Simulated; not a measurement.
# Mo2As4, r2SCAN: a self-consistent calculation at fixed positions

Program: an electronic-structure code (development build), plane waves with its own PAW datasets. The cell is a known structure type with other elements put in, then strained and with its atoms displaced. It was generated, and needn't be a real material.

## Input

Lengths are in Å, energies in eV and positions fractional. Keys for the starting density, mixing and convergence are left out.

```yaml
crystal:
  lattice:
    - [-0.010237, 3.410542, -0.021314]
    - [4.882354, -1.71939, 0.000747]
    - [-0.879008, 1.750479, -6.896692]
  atoms:
    - { symbol: Mo, position: [0.153249, 0.083765, 0.774525] }
    - { symbol: Mo, position: [0.837196, 0.883471, 0.187938] }
    - { symbol: As, position: [0.511026, 0.68973, 0.838559] }
    - { symbol: As, position: [0.586709, 0.296129, 0.10697] }
    - { symbol: As, position: [0.798293, 0.238573, 0.515058] }
    - { symbol: As, position: [0.187339, 0.738383, 0.471922] }
kpoints:
  mp_grid: { grid: [6, 4, 3], shift: [0.0, 0.0, 0.5] }
magnetization:
  spin_polarized: false
scf:
  occupations: { method: fermi_dirac }
  lower_state_search: "off"
hamiltonian:
  pseudopotentials: { kind: paw }
  xc: r2scan
basis:
  ecutwfc: 500
```

## Result

- Free energy: -29393.3672 eV per cell, -4898.8945 eV per atom (its zero depends on the PAW datasets)
- Energy extrapolated to zero smearing: -29393.3193 eV per cell
- Valence electrons: 88
- k-points at the start of the run: 38
- Spin: not polarised

Electrons near each atom are the smooth valence density's integral over a sphere (radii in Å: Mo 1.40, As 1.40). The spheres may overlap, only waves up to 11 Å⁻¹ are summed, and the values aren't ionic charges.

| Atom | Electrons |
|---|---|
| Mo 1 | 12.62 |
| Mo 2 | 12.42 |
| As 3 | 14.06 |
| As 4 | 13.95 |
| As 5 | 14.16 |
| As 6 | 14.16 |

Long-wave Fourier components of the smooth valence density, as the integral over the cell of the density times exp(-iG·r), in electrons:

| h k l | d, Å | Re | Im |
|---|---|---|---|
| 0 0 1 | 6.887 | -2.59 | 2.76 |
| 0 1 0 | 4.840 | 9.32 | 1.44 |
| 0 1 -1 | 4.213 | 1.28 | -1.49 |
| 0 1 1 | 3.748 | -3.24 | -0.90 |
| 0 0 2 | 3.444 | 3.97 | -2.64 |
| 1 -1 1 | 3.174 | 14.2 | 3.25 |
| 1 0 0 | 3.149 | -3.30 | 6.63 |
| 1 0 1 | 3.108 | -4.09 | 2.77 |
| 1 -1 0 | 3.100 | -2.60 | -1.21 |
| 0 1 -2 | 2.986 | 9.02 | -3.76 |
| 1 -1 2 | 2.705 | -42.1 | -2.01 |
| 1 0 -1 | 2.669 | -26.2 | 7.74 |
| 0 1 2 | 2.655 | -25.2 | -8.75 |
| 1 0 2 | 2.596 | 16.1 | 1.43 |

This state isn't known to be the ground state.
